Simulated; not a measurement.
# Os2Si2Sm, r2SCAN: a self-consistent calculation at fixed positions

Program: an electronic-structure code (development build), plane waves with its own PAW datasets. The cell matches entry 1538223 of the Crystallography Open Database, at 1.007 times its volume per atom.

## Input

Lengths are in Å, energies in eV and positions fractional. Keys for the starting density, mixing and convergence are left out.

```yaml
crystal:
  lattice:
    - [0.0, 4.159232, 0.0]
    - [4.159232, 0.0, 0.0]
    - [2.079616, 2.079616, -4.918199]
  atoms:
    - { symbol: Os, position: [0.75, 0.25, 0.5] }
    - { symbol: Os, position: [0.25, 0.75, 0.5] }
    - { symbol: Si, position: [0.375, 0.375, 0.25] }
    - { symbol: Si, position: [0.625, 0.625, 0.75] }
    - { symbol: Sm, position: [0.0, 0.0, 0.0] }
kpoints:
  mp_grid: { grid: [5, 5, 4], shift: [0.0, 0.0, 0.0] }
magnetization:
  spin_polarized: false
scf:
  occupations: { method: fermi_dirac, width: 0.0217 }
  lower_state_search: standard
hamiltonian:
  pseudopotentials: { kind: paw }
  xc: r2scan
basis:
  ecutwfc: 500
```

## Result

- Free energy: -32330.1545 eV per cell, -6466.0309 eV per atom (its zero depends on the PAW datasets)
- Energy extrapolated to zero smearing: -32330.1486 eV per cell
- Valence electrons: 56
- k-points at the start of the run: 51 (the crystal's symmetry wasn't imposed)
- Spin: not polarised

Electrons near each atom are the smooth valence density's integral over a sphere (radii in Å: Os 1.40, Si 1.40, Sm 1.40). The spheres may overlap, only waves up to 11 Å⁻¹ are summed, and the values aren't ionic charges.

| Atom | Electrons |
|---|---|
| Os 1 | 15.11 |
| Os 2 | 15.11 |
| Si 3 | 4.05 |
| Si 4 | 4.05 |
| Sm 5 | 13.71 |

Long-wave Fourier components of the smooth valence density, as its integral over the cell times exp(-iG·r), in electrons:

| h k l | d, Å | Re | Im |
|---|---|---|---|
| 0 0 1 | 4.918 | -13.5 | 0.00 |
| 0 1 0 | 3.831 | 8.00 | 0.00 |
| 0 1 1 | 3.831 | 8.00 | 0.00 |
| 1 0 0 | 3.831 | 8.01 | 0.00 |
| 1 0 1 | 3.831 | 8.01 | 0.00 |
| 1 1 1 | 2.941 | -7.35 | 0.00 |
| 1 -1 0 | 2.941 | -7.34 | 0.00 |
| 0 1 2 | 2.575 | 8.24 | 0.00 |
| 0 1 -1 | 2.575 | 8.23 | 0.00 |
| 1 0 2 | 2.575 | 8.23 | 0.00 |
| 1 0 -1 | 2.575 | 8.23 | 0.00 |
| 1 1 0 | 2.524 | 21.9 | 0.00 |
| 1 1 2 | 2.524 | 21.9 | 0.00 |
| 1 -1 1 | 2.524 | 21.9 | 0.00 |

This state isn't known to be the ground state.
